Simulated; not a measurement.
# NdNi5, PBE: a self-consistent calculation at fixed positions

Program: an electronic-structure code (development build), plane waves with its own PAW datasets. The cell matches entry 1539222 of the Crystallography Open Database, at 0.961 times its volume per atom.

## Input

Lengths are in Å, energies in eV and positions fractional. Keys for the starting density, mixing and convergence are left out.

```yaml
crystal:
  lattice:
    - [4.86100349, 0.0, 0.0]
    - [-2.43050175, 4.20975139, 0.0]
    - [0.0, 0.0, 3.90478904]
  atoms:
    - { symbol: Nd, position: [0.0, 0.0, 0.0] }
    - { symbol: Ni, position: [0.5, 0.0, 0.5] }
    - { symbol: Ni, position: [0.5, 0.5, 0.5] }
    - { symbol: Ni, position: [0.0, 0.5, 0.5] }
    - { symbol: Ni, position: [0.3333, 0.6667, 0.0] }
    - { symbol: Ni, position: [0.6666, 0.3333, 0.0] }
kpoints:
  mp_grid: { grid: [4, 4, 5], shift: [0.0, 0.0, 0.0] }
magnetization:
  spin_polarized: true
scf:
  occupations: { method: fermi_dirac, width: 0.0944 }
hamiltonian:
  pseudopotentials: { kind: paw }
  xc: pbe
basis:
  ecutwfc: 420
```

## Result

- Free energy: -36531.2003 eV per cell, -6088.5334 eV per atom (its zero depends on the PAW datasets)
- Energy extrapolated to zero smearing: -36531.0740 eV per cell
- Valence electrons: 104
- k-points at the start of the run: 42 (the crystal's symmetry wasn't imposed)
- Spin: collinear
- Total spin moment of the cell: about 1.8 μB

Electrons near each atom are the smooth valence density's integral over a sphere (radii in Å: Nd 1.40, Ni 1.38). The spheres may overlap, only waves up to 11 Å⁻¹ are summed, and the values aren't ionic charges. The spin moments are the program's own, from other spheres that don't overlap.

| Atom | Electrons | Spin moment, μB |
|---|---|---|
| Nd 1 | 11.69 | 3.02 |
| Ni 2 | 17.99 | -0.34 |
| Ni 3 | 17.99 | -0.34 |
| Ni 4 | 17.99 | -0.34 |
| Ni 5 | 17.99 | -0.32 |
| Ni 6 | 17.99 | -0.32 |

Long-wave Fourier components of the smooth valence density, as its integral over the cell times exp(-iG·r), in electrons:

| h k l | d, Å | Re | Im |
|---|---|---|---|
| 1 -1 0 | 4.210 | -21.8 | 0.00 |
| 1 0 0 | 4.210 | -21.8 | 0.00 |
| 0 1 0 | 4.210 | -21.7 | 0.00 |
| 0 0 1 | 3.905 | -6.39 | 0.00 |
| 1 -1 1 | 2.863 | 6.17 | 0.00 |
| 1 -1 -1 | 2.863 | 6.16 | 0.00 |
| 1 0 1 | 2.863 | 6.16 | 0.00 |
| 1 0 -1 | 2.863 | 6.17 | 0.00 |
| 0 1 1 | 2.863 | 6.17 | 0.00 |
| 0 1 -1 | 2.863 | 6.18 | 0.00 |
| 2 -1 0 | 2.430 | 16.8 | 0.02 |
| 1 -2 0 | 2.430 | 16.8 | 0.01 |
| 1 1 0 | 2.430 | 16.8 | 0.01 |
| 2 -2 0 | 2.105 | 25.3 | -0.01 |

This state isn't known to be the ground state. An open f shell has many self-consistent states, and a run often ends in a higher one.
